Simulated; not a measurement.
# PbO7FCu6, PBE: a self-consistent calculation at fixed positions

Program: an electronic-structure code (development build), plane waves with its own PAW datasets. The cell is a crystal's, with a point defect. It was generated, and needn't be a real material.

## Input

Lengths are in Å, energies in eV and positions fractional. Keys for the starting density, mixing and convergence are left out.

```yaml
crystal:
  lattice:
    - [0.003147, 4.339799, 4.275007]
    - [4.308675, 0.025843, 4.252311]
    - [4.296246, 4.304675, 0.038272]
  atoms:
    - { symbol: Pb, position: [0.972482, 0.997323, 0.992841] }
    - { symbol: O, position: [0.724584, 0.237835, 0.261067] }
    - { symbol: O, position: [0.255485, 0.793532, 0.214458] }
    - { symbol: O, position: [0.289321, 0.767783, 0.754315] }
    - { symbol: F, position: [0.747083, 0.268311, 0.743738] }
    - { symbol: O, position: [0.2585, 0.219242, 0.772505] }
    - { symbol: O, position: [0.751111, 0.758631, 0.252292] }
    - { symbol: O, position: [0.269813, 0.190914, 0.30564] }
    - { symbol: O, position: [0.75199, 0.745495, 0.763669] }
    - { symbol: Cu, position: [0.469486, 0.001463, 0.002295] }
    - { symbol: Cu, position: [0.492125, 0.981024, 0.522563] }
    - { symbol: Cu, position: [0.015907, 0.513367, 0.49381] }
    - { symbol: Cu, position: [0.976145, 0.545203, 0.981] }
    - { symbol: Cu, position: [0.472186, 0.534216, 0.011306] }
    - { symbol: Cu, position: [0.004948, 0.992737, 0.503345] }
kpoints:
  mp_grid: { grid: [4, 4, 4], shift: [0.5, 0.0, 0.5] }
magnetization:
  spin_polarized: false
scf:
  occupations: { method: fermi_dirac }
  lower_state_search: "off"
hamiltonian:
  pseudopotentials: { kind: paw }
  xc: pbe
total_charge: 1
basis:
  ecutwfc: 420
```

## Result

- Free energy: -56434.2821 eV per cell, -3762.2855 eV per atom (its zero depends on the PAW datasets)
- Energy extrapolated to zero smearing: -56434.1194 eV per cell
- Valence electrons: 176
- k-points at the start of the run: 32
- Spin: not polarised

Electrons near each atom are the smooth valence density's integral over a sphere (radii in Å: Pb 1.40, O 0.95, F 0.96, Cu 1.40). The spheres may overlap, only waves up to 11 Å⁻¹ are summed, and the values aren't ionic charges.

| Atom | Electrons |
|---|---|
| Pb 1 | 12.61 |
| O 2 | 5.54 |
| O 3 | 5.69 |
| O 4 | 5.71 |
| F 5 | 6.72 |
| O 6 | 5.59 |
| O 7 | 5.67 |
| O 8 | 5.57 |
| O 9 | 5.63 |
| Cu 10 | 19.12 |
| Cu 11 | 19.40 |
| Cu 12 | 18.37 |
| Cu 13 | 18.54 |
| Cu 14 | 18.78 |
| Cu 15 | 18.55 |

Long-wave Fourier components of the smooth valence density, as its integral over the cell times exp(-iG·r), in electrons:

| h k l | d, Å | Re | Im |
|---|---|---|---|
| 1 1 1 | 4.973 | 13.6 | -3.30 |
| 1 0 0 | 4.968 | 7.44 | -3.78 |
| 0 1 0 | 4.933 | 16.3 | 11.9 |
| 0 0 1 | 4.914 | 10.5 | 4.40 |
| 1 0 1 | 4.309 | -23.8 | 1.75 |
| 0 1 1 | 4.301 | -20.9 | 6.82 |
| 1 1 0 | 4.244 | -21.5 | -3.63 |
| 1 -1 0 | 3.047 | -22.4 | -6.98 |
| 2 1 1 | 3.046 | -25.4 | -0.11 |
| 1 1 2 | 3.041 | -22.6 | -4.38 |
| 1 2 1 | 3.026 | -20.0 | 4.03 |
| 1 0 -1 | 3.015 | -20.0 | -0.61 |
| 0 1 -1 | 3.002 | -21.0 | 6.56 |
| 2 0 1 | 2.605 | 1.25 | 19.3 |

This state isn't known to be the ground state.
